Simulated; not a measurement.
# Ti4S3, B3LYP: a self-consistent calculation at fixed positions

Program: an electronic-structure code (development build), plane waves with its own PAW datasets. The cell is a crystal's, with a point defect. It was generated, and needn't be a real material.

## Input

Lengths are in Å, energies in eV and positions fractional. Keys for the starting density, mixing and convergence are left out.

```yaml
crystal:
  lattice:
    - [4.896311, 2.835139, 0.008417]
    - [-1.634768, 2.839754, 0.008285]
    - [3.265669, 0.016495, 6.410766]
  atoms:
    - { symbol: Ti, position: [0.9882, 0.780858, 0.270308] }
    - { symbol: Ti, position: [0.527624, 0.225973, 0.265415] }
    - { symbol: Ti, position: [0.472852, 0.919287, 0.770402] }
    - { symbol: Ti, position: [0.988951, 0.396598, 0.72075] }
    - { symbol: S, position: [0.022656, 0.94085, 0.001125] }
    - { symbol: S, position: [0.508396, 0.53635, 0.992544] }
    - { symbol: S, position: [0.73639, 0.334717, 0.503459] }
kpoints:
  mp_grid: { grid: [2, 4, 2], shift: [0, 0, 0] }
magnetization:
  spin_polarized: false
scf:
  occupations: { method: fermi_dirac }
hamiltonian:
  pseudopotentials: { kind: paw }
  xc: b3lyp
basis:
  ecutwfc: 420
```

## Result

The hybrid ran on the mesh above. Its free energy and density were then corrected to a 4×6×3 mesh, by adding the change that a BLYP run showed between the two meshes.

- Free energy: -12744.5562 eV per cell, -1820.6509 eV per atom (its zero depends on the PAW datasets)
- Valence electrons: 66
- k-points at the start of the run: 12
- Spin: not polarised

Electrons near each atom are the smooth valence density's integral over a sphere (radii in Å: Ti 1.40, S 1.32). The spheres may overlap, only waves up to 11 Å⁻¹ are summed, and the values aren't ionic charges.

| Atom | Electrons |
|---|---|
| Ti 1 | 11.39 |
| Ti 2 | 10.77 |
| Ti 3 | 11.17 |
| Ti 4 | 10.72 |
| S 5 | 5.81 |
| S 6 | 5.70 |
| S 7 | 5.83 |

Long-wave Fourier components of the smooth valence density, as its integral over the cell times exp(-iG·r), in electrons:

| h k l | d, Å | Re | Im |
|---|---|---|---|
| 0 0 1 | 6.411 | 2.02 | 0.19 |
| 1 0 1 | 5.182 | 0.32 | -5.84 |
| 1 0 0 | 5.171 | -0.17 | 5.55 |
| 1 0 2 | 3.415 | 0.17 | -3.10 |
| 1 0 -1 | 3.405 | -5.25 | -3.59 |
| 0 0 2 | 3.205 | -20.7 | 2.83 |
| 0 1 0 | 3.179 | 1.75 | -1.53 |
| 0 1 -1 | 3.171 | 2.12 | 7.43 |
| 1 1 0 | 2.839 | -2.71 | 3.84 |
| 1 -1 1 | 2.832 | -12.5 | -10.2 |
| 2 0 1 | 2.829 | 0.59 | -0.36 |
| 0 1 1 | 2.607 | 3.00 | 1.99 |
| 1 1 1 | 2.601 | 23.0 | -10.9 |
| 0 1 -2 | 2.594 | -1.28 | -3.49 |

This state isn't known to be the ground state.
